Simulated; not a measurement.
# Hg2Lu2, r2SCAN: a self-consistent calculation at fixed positions

Program: an electronic-structure code (development build), plane waves with its own PAW datasets. The cell is a known structure type with other elements put in, then strained and with its atoms displaced. It was generated, and needn't be a real material.

## Input

Lengths are in Å, energies in eV and positions fractional. Keys for the starting density, mixing and convergence are left out.

```yaml
crystal:
  lattice:
    - [0.053291, 3.809041, 3.835723]
    - [3.823828, -0.048591, 3.937606]
    - [3.823704, 3.910799, -0.048467]
  atoms:
    - { symbol: Hg, position: [0.508939, 0.539657, 0.455057] }
    - { symbol: Hg, position: [0.736277, 0.760287, 0.75296] }
    - { symbol: Lu, position: [0.996701, 0.997877, 0.969716] }
    - { symbol: Lu, position: [0.245677, 0.254649, 0.206217] }
kpoints:
  mp_grid: { grid: [4, 4, 4], shift: [0.0, 0.5, 0.0] }
magnetization:
  spin_polarized: false
scf:
  occupations: { method: fermi_dirac, width: 0.0293 }
  lower_state_search: "off"
hamiltonian:
  pseudopotentials: { kind: paw }
  xc: r2scan
basis:
  ecutwfc: 500
```

## Result

- Free energy: -57142.4958 eV per cell, -14285.6240 eV per atom (its zero depends on the PAW datasets)
- Energy extrapolated to zero smearing: -57142.4914 eV per cell
- Valence electrons: 90
- k-points at the start of the run: 32
- Spin: not polarised

Electrons near each atom are the smooth valence density's integral over a sphere (radii in Å: Hg 1.40, Lu 1.40). The spheres may overlap, only waves up to 11 Å⁻¹ are summed, and the values aren't ionic charges.

| Atom | Electrons |
|---|---|
| Hg 1 | 18.53 |
| Hg 2 | 18.53 |
| Lu 3 | 22.72 |
| Lu 4 | 22.72 |

Long-wave Fourier components of the smooth valence density, as its integral over the cell times exp(-iG·r), in electrons:

| h k l | d, Å | Re | Im |
|---|---|---|---|
| 0 0 1 | 4.516 | 10.6 | -4.28 |
| 0 1 0 | 4.516 | 5.40 | -0.23 |
| 1 1 1 | 4.445 | -1.54 | 8.59 |
| 1 0 0 | 4.363 | 3.64 | -3.18 |
| 1 1 0 | 3.908 | -0.70 | -4.12 |
| 1 0 1 | 3.882 | 0.10 | 0.62 |
| 0 1 1 | 3.797 | 0.23 | 0.91 |
| 0 1 -1 | 2.809 | 53.8 | -14.3 |
| 1 2 1 | 2.743 | 54.0 | 3.90 |
| 1 1 2 | 2.734 | 51.2 | 17.7 |
| 1 0 -1 | 2.704 | 53.4 | -9.23 |
| 2 1 1 | 2.702 | 53.4 | 8.72 |
| 1 -1 0 | 2.695 | 54.2 | 4.89 |
| 1 2 0 | 2.381 | 6.35 | 10.8 |

This state isn't known to be the ground state.
